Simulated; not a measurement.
# Sr2V2O4, r2SCAN: a self-consistent calculation at fixed positions

Program: an electronic-structure code (development build), plane waves with its own PAW datasets. The cell is a known structure type with other elements put in, at an estimated volume. It was generated, and needn't be a real material.

## Input

Lengths are in Å, energies in eV and positions fractional. Keys for the starting density, mixing and convergence are left out.

```yaml
crystal:
  lattice:
    - [4.012079, 0.0, 3.493101]
    - [0.0, 4.012079, 0.0]
    - [4.012079, 0.0, -3.493101]
  atoms:
    - { symbol: Sr, position: [0.0, 0.5, 0.5] }
    - { symbol: Sr, position: [0.5, 0.5, 0.0] }
    - { symbol: V, position: [0.0, 0.0, 0.0], spin: 2.0 }
    - { symbol: V, position: [0.5, 0.0, 0.5], spin: 2.0 }
    - { symbol: O, position: [0.25, 0.0, 0.25] }
    - { symbol: O, position: [0.75, 0.0, 0.75] }
    - { symbol: O, position: [0.0, 0.5, 0.0] }
    - { symbol: O, position: [0.5, 0.5, 0.5] }
kpoints:
  mp_grid: { grid: [4, 5, 4], shift: [0.0, 0.5, 0.0] }
magnetization:
  spin_polarized: true
scf:
  occupations: { method: fermi_dirac }
hamiltonian:
  pseudopotentials: { kind: paw }
  xc: r2scan
basis:
  ecutwfc: 500
```

## Result

- Free energy: -15229.1330 eV per cell, -1903.6416 eV per atom (its zero depends on the PAW datasets)
- Energy extrapolated to zero smearing: -15229.0840 eV per cell
- Valence electrons: 70
- k-points at the start of the run: 42 (the crystal's symmetry wasn't imposed)
- Spin: collinear
- Total spin moment of the cell: about 0.0 μB

Electrons near each atom are the smooth valence density's integral over a sphere (radii in Å: Sr 1.40, V 1.40, O 0.95). The spheres may overlap, only waves up to 11 Å⁻¹ are summed, and the values aren't ionic charges. The spin moments are the program's own, from other spheres that don't overlap.

| Atom | Electrons | Spin moment, μB |
|---|---|---|
| Sr 1 | 8.11 | 0.00 |
| Sr 2 | 8.11 | 0.00 |
| V 3 | 12.51 | -1.64 |
| V 4 | 12.51 | 1.64 |
| O 5 | 5.74 | 0.00 |
| O 6 | 5.74 | 0.00 |
| O 7 | 5.73 | 0.08 |
| O 8 | 5.73 | -0.08 |

Long-wave Fourier components of the smooth valence density, as its integral over the cell times exp(-iG·r), in electrons:

| h k l | d, Å | Re | Im |
|---|---|---|---|
| 1 0 1 | 4.012 | 7.26 | 0.00 |
| 0 1 0 | 4.012 | 7.39 | 0.00 |
| 1 0 -1 | 3.493 | 26.9 | 0.00 |
| 1 1 1 | 2.837 | 7.20 | 0.00 |
| 1 -1 1 | 2.837 | 7.20 | 0.00 |
| 0 0 2 | 2.635 | 22.8 | 0.00 |
| 1 1 -1 | 2.635 | 22.8 | 0.00 |
| 1 -1 -1 | 2.635 | 22.8 | 0.00 |
| 2 0 0 | 2.635 | 22.8 | 0.00 |
| 0 1 2 | 2.202 | -6.80 | 0.00 |
| 0 1 -2 | 2.202 | -6.80 | 0.00 |
| 2 1 0 | 2.202 | -6.80 | 0.00 |
| 2 -1 0 | 2.202 | -6.80 | 0.00 |
| 2 0 2 | 2.006 | 28.5 | 0.00 |

This state isn't known to be the ground state.
